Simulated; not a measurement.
# Fe2Cl2O2, r2SCAN with spin-orbit coupling: a self-consistent calculation at fixed positions

Program: an electronic-structure code (development build), plane waves with its own PAW datasets. The cell is strained, with displaced atoms. It was generated, and needn't be a real material.

## Input

Lengths are in Å, energies in eV and positions fractional. Keys for the starting density, mixing and convergence are left out.

```yaml
crystal:
  lattice:
    - [3.686726, 0.053754, 0.076993]
    - [0.109658, 8.224409, -0.06044]
    - [0.067754, -0.026072, 3.370466]
  atoms:
    - { symbol: Fe, position: [0.003789, 0.103988, 0.477398], spin: 4, spin_axis: [0.0201, -0.00773, 0.99977] }
    - { symbol: Fe, position: [0.470226, 0.900531, 0.016112], spin: -4, spin_axis: [0.0201, -0.00773, 0.99977] }
    - { symbol: Cl, position: [0.996291, 0.3105, 0.98227] }
    - { symbol: Cl, position: [0.489982, 0.698242, 0.495126] }
    - { symbol: O, position: [0.992938, 0.921518, 0.004206] }
    - { symbol: O, position: [0.495476, 0.07965, 0.508301] }
kpoints:
  mp_grid: { grid: [5, 3, 5], shift: [0.5, 0.5, 0.5] }
magnetization:
  noncollinear: true
  spin_orbit: true
scf:
  occupations: { method: cold, width: 0.1378 }
hamiltonian:
  pseudopotentials: { kind: paw_fr }
  xc: r2scan
basis:
  ecutwfc: 500
```

## Result

- Free energy: -12274.8956 eV per cell, -2045.8159 eV per atom (its zero depends on the PAW datasets)
- Energy extrapolated to zero smearing: -12274.8956 eV per cell
- Valence electrons: 58
- k-points at the start of the run: 75
- Spin: spinor wavefunctions
- Total spin moment of the cell: about (0.0, 0.0, 0.0) μB

Electrons near each atom are the smooth valence density's integral over a sphere (radii in Å: Fe 1.40, Cl 1.28, O 0.95). The spheres may overlap, only waves up to 11 Å⁻¹ are summed, and the values aren't ionic charges. The spin moments are the program's own, under a smooth weight round each atom that overlaps its neighbours', so an atom can show some of a neighbour's spin and they needn't add up to the total.

| Atom | Electrons | Spin moment (x, y, z), μB |
|---|---|---|
| Fe 1 | 15.82 | 0.08, -0.03, 3.90 |
| Fe 2 | 15.94 | -0.08, 0.03, -3.89 |
| Cl 3 | 6.23 | 0.01, 0.00, 0.28 |
| Cl 4 | 6.25 | -0.01, 0.00, -0.28 |
| O 5 | 5.79 | -0.01, 0.00, -0.54 |
| O 6 | 5.78 | 0.01, 0.00, 0.50 |

Long-wave Fourier components of the smooth valence density, as its integral over the cell times exp(-iG·r), in electrons:

| h k l | d, Å | Re | Im |
|---|---|---|---|
| 0 1 0 | 8.221 | 29.8 | -0.25 |
| 0 2 0 | 4.111 | 5.58 | 0.16 |
| 1 0 0 | 3.683 | 0.21 | -2.70 |
| 1 1 0 | 3.398 | 1.05 | -19.0 |
| 0 0 1 | 3.368 | 0.04 | -2.43 |
| 1 -1 0 | 3.326 | -1.50 | 14.9 |
| 0 1 -1 | 3.134 | -0.29 | 13.1 |
| 0 1 1 | 3.099 | 0.44 | 8.66 |
| 1 2 0 | 2.783 | 0.97 | -9.83 |
| 0 3 0 | 2.740 | -1.32 | -0.12 |
| 1 -2 0 | 2.705 | -1.48 | 8.72 |
| 0 2 -1 | 2.626 | 1.25 | 30.9 |
| 0 2 1 | 2.585 | 0.42 | 28.8 |
| 1 0 1 | 2.538 | -6.88 | -1.49 |

This state isn't known to be the ground state.
